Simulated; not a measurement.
# YSi2Ni2, HSE06: a self-consistent calculation at fixed positions

Program: an electronic-structure code (development build), plane waves with its own PAW datasets. The cell is a known structure type with other elements put in, then strained and with its atoms displaced. It was generated, and needn't be a real material.

## Input

Lengths are in Å, energies in eV and positions fractional. Keys for the starting density, mixing and convergence are left out.

```yaml
crystal:
  lattice:
    - [0.008536, 3.943119, -0.010061]
    - [3.956144, 0.008536, -0.009579]
    - [1.993636, 1.987692, -4.677322]
  atoms:
    - { symbol: "Y", position: [0.978809, 0.990699, 0.997785], spin: 0.0 }
    - { symbol: Si, position: [0.38156, 0.380431, 0.244615], spin: 0.0 }
    - { symbol: Si, position: [0.630418, 0.636179, 0.749515], spin: 0.0 }
    - { symbol: Ni, position: [0.761798, 0.256351, 0.495644], spin: 2.0 }
    - { symbol: Ni, position: [0.262572, 0.748877, 0.495597], spin: 2.0 }
kpoints:
  mp_grid: { grid: [5, 5, 4], shift: [0, 0, 0] }
magnetization:
  spin_polarized: true
scf:
  occupations: { method: fermi_dirac }
hamiltonian:
  pseudopotentials: { kind: paw }
  xc: hse06
basis:
  ecutwfc: 420
```

## Result

- Free energy: -16803.3861 eV per cell, -3360.6772 eV per atom (its zero depends on the PAW datasets)
- Energy extrapolated to zero smearing: -16803.3639 eV per cell
- Valence electrons: 55
- k-points at the start of the run: 51
- Spin: collinear
- Total spin moment of the cell: about 1.5 μB

Electrons near each atom are the smooth valence density's integral over a sphere (radii in Å: Y 1.40, Si 1.40, Ni 1.38). The spheres may overlap, only waves up to 11 Å⁻¹ are summed, and the values aren't ionic charges. The spin moments are the program's own, from other spheres that don't overlap.

| Atom | Electrons | Spin moment, μB |
|---|---|---|
| Y 1 | 8.94 | 0.05 |
| Si 2 | 3.87 | 0.02 |
| Si 3 | 3.85 | 0.02 |
| Ni 4 | 18.09 | 0.70 |
| Ni 5 | 18.09 | 0.70 |

Long-wave Fourier components of the smooth valence density, as its integral over the cell times exp(-iG·r), in electrons:

| h k l | d, Å | Re | Im |
|---|---|---|---|
| 0 0 1 | 4.667 | -24.0 | -0.77 |
| 0 1 1 | 3.649 | 4.59 | 0.57 |
| 1 0 1 | 3.639 | 3.94 | 1.00 |
| 0 1 0 | 3.636 | 3.31 | 0.52 |
| 1 0 0 | 3.626 | 3.83 | 0.96 |
| 1 1 1 | 2.799 | -19.9 | 2.57 |
| 1 -1 0 | 2.787 | -19.8 | 1.98 |
| 0 1 2 | 2.451 | 4.03 | 0.31 |
| 1 0 2 | 2.449 | 4.52 | 0.64 |
| 0 1 -1 | 2.440 | 5.16 | 0.10 |
| 1 0 -1 | 2.437 | 4.61 | 0.43 |
| 1 1 2 | 2.408 | 27.9 | -0.09 |
| 1 1 0 | 2.393 | 27.6 | -1.51 |
| 1 -1 1 | 2.393 | 27.8 | -0.46 |

This state isn't known to be the ground state.
